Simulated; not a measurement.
# LaBr2, r2SCAN: a self-consistent calculation at fixed positions

Program: an electronic-structure code (development build), plane waves with its own PAW datasets. The cell is a known structure type with other elements put in, at an estimated volume. It was generated, and needn't be a real material.

## Input

Lengths are in Å, energies in eV and positions fractional. Keys for the starting density, mixing and convergence are left out.

```yaml
crystal:
  lattice:
    - [0.0, 3.678695, 0.0]
    - [3.678695, 0.0, 0.0]
    - [1.839347, 1.839347, -6.551678]
  atoms:
    - { symbol: La, position: [0.0, 0.0, 0.0] }
    - { symbol: Br, position: [0.365, 0.365, 0.27] }
    - { symbol: Br, position: [0.635, 0.635, 0.73] }
kpoints:
  mp_grid: { grid: [5, 5, 3], shift: [0.0, 0.0, 0.0] }
magnetization:
  spin_polarized: false
scf:
  occupations: { method: fermi_dirac }
  lower_state_search: "off"
hamiltonian:
  pseudopotentials: { kind: paw }
  xc: r2scan
basis:
  ecutwfc: 500
```

## Result

- Free energy: -11856.5238 eV per cell, -3952.1746 eV per atom (its zero depends on the PAW datasets)
- Energy extrapolated to zero smearing: -11856.5041 eV per cell
- Valence electrons: 25
- k-points at the start of the run: 24
- Spin: not polarised

Electrons near each atom are the smooth valence density's integral over a sphere (radii in Å: La 1.40, Br 1.40). The spheres may overlap, only waves up to 11 Å⁻¹ are summed, and the values aren't ionic charges.

| Atom | Electrons |
|---|---|
| La 1 | 8.23 |
| Br 2 | 6.16 |
| Br 3 | 6.16 |

Long-wave Fourier components of the smooth valence density, as the integral over the cell of the density times exp(-iG·r), in electrons:

| h k l | d, Å | Re | Im |
|---|---|---|---|
| 0 0 1 | 6.552 | 7.07 | 0.00 |
| 0 1 1 | 3.542 | 0.08 | 0.00 |
| 1 0 1 | 3.542 | 0.08 | 0.00 |
| 0 1 0 | 3.542 | 0.08 | 0.00 |
| 1 0 0 | 3.542 | 0.08 | 0.00 |
| 0 0 2 | 3.276 | -1.70 | 0.00 |
| 0 1 2 | 2.814 | 7.76 | 0.00 |
| 1 0 2 | 2.814 | 7.76 | 0.00 |
| 0 1 -1 | 2.814 | 7.76 | 0.00 |
| 1 0 -1 | 2.814 | 7.76 | 0.00 |
| 1 1 1 | 2.601 | 7.03 | 0.00 |
| 1 -1 0 | 2.601 | 7.03 | 0.00 |
| 1 1 0 | 2.418 | 2.07 | 0.00 |
| 1 1 2 | 2.418 | 2.07 | 0.00 |

This state isn't known to be the ground state.
